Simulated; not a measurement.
# Bi2Fe2O6, PBE +U: a self-consistent calculation at fixed positions

Program: an electronic-structure code (development build), plane waves with its own PAW datasets. The cell is strained, with displaced atoms. It was generated, and needn't be a real material.

## Input

Lengths are in Å, energies in eV and positions fractional. Keys for the starting density, mixing and convergence are left out.

```yaml
crystal:
  lattice:
    - [2.765566, 4.813425, -0.001835]
    - [-2.754498, 4.807035, -0.003332]
    - [-0.00245, -3.209288, 4.566459]
  symmetry: { detect: false, time_reversal: true }
  atoms:
    - { symbol: Bi, position: [0.002852, 0.018783, 0.99318] }
    - { symbol: Bi, position: [0.468815, 0.513659, 0.459855] }
    - { symbol: Fe, position: [0.197363, 0.208205, 0.648464], spin: 4.0 }
    - { symbol: Fe, position: [0.74766, 0.678649, 0.132749], spin: 4.0 }
    - { symbol: O, position: [0.415097, 0.517236, 0.843514] }
    - { symbol: O, position: [0.952606, 0.428636, 0.856385] }
    - { symbol: O, position: [0.444545, 0.985548, 0.85088] }
    - { symbol: O, position: [0.46744, 0.037663, 0.426847] }
    - { symbol: O, position: [0.021509, 0.922825, 0.354995] }
    - { symbol: O, position: [0.893174, 0.437186, 0.364128] }
kpoints:
  mp_grid: { grid: [4, 4, 4], shift: [0.5, 0.5, 0.5] }
magnetization:
  spin_polarized: true
  magnetic_field: 10.27
scf:
  occupations: { method: fermi_dirac, width: 0.0718 }
  lower_state_search: standard
hamiltonian:
  pseudopotentials: { kind: paw }
  xc: pbe
  hubbard:
    projectors: all-electron-ortho-atomic
    sites: [{ species: Fe, l: d, u_eff: 4.24 }]
basis:
  ecutwfc: 420
```

## Result

- Free energy: -37149.8241 eV per cell, -3714.9824 eV per atom (its zero depends on the PAW datasets)
- Energy extrapolated to zero smearing: -37149.8241 eV per cell
- Valence electrons: 98
- k-points at the start of the run: 32
- Spin: collinear
- Total spin moment of the cell: about 0.0 μB

Electrons near each atom are the smooth valence density's integral over a sphere (radii in Å: Bi 1.40, Fe 1.40, O 0.95). The spheres may overlap, only waves up to 11 Å⁻¹ are summed, and the values aren't ionic charges. The spin moments are the program's own, from other spheres that don't overlap.

| Atom | Electrons | Spin moment, μB |
|---|---|---|
| Bi 1 | 12.59 | 0.01 |
| Bi 2 | 12.59 | 0.01 |
| Fe 3 | 17.26 | 3.40 |
| Fe 4 | 15.82 | -3.67 |
| O 5 | 5.66 | -0.04 |
| O 6 | 5.78 | -0.02 |
| O 7 | 5.76 | 0.09 |
| O 8 | 5.61 | 0.00 |
| O 9 | 5.75 | 0.01 |
| O 10 | 5.73 | -0.09 |

Long-wave Fourier components of the smooth valence density, as its integral over the cell times exp(-iG·r), in electrons:

| h k l | d, Å | Re | Im |
|---|---|---|---|
| 0 0 1 | 4.565 | -0.80 | 0.96 |
| 1 1 -1 | 4.540 | -3.04 | 2.07 |
| 1 0 0 | 4.524 | 3.95 | -3.05 |
| 0 1 0 | 4.514 | -2.12 | -3.28 |
| 1 1 0 | 3.934 | -8.82 | -19.1 |
| 1 0 -1 | 3.926 | -9.26 | 17.2 |
| 0 1 -1 | 3.923 | -12.6 | 9.51 |
| 1 1 -2 | 2.791 | 19.6 | -14.8 |
| 1 0 1 | 2.786 | 27.9 | 10.5 |
| 0 1 1 | 2.783 | 19.9 | 14.2 |
| 2 1 -1 | 2.776 | 25.9 | 5.39 |
| 1 2 -1 | 2.770 | 27.0 | 1.07 |
| 1 -1 0 | 2.760 | 24.9 | -4.44 |
| 1 1 1 | 2.379 | 1.61 | -4.60 |

This state isn't known to be the ground state.
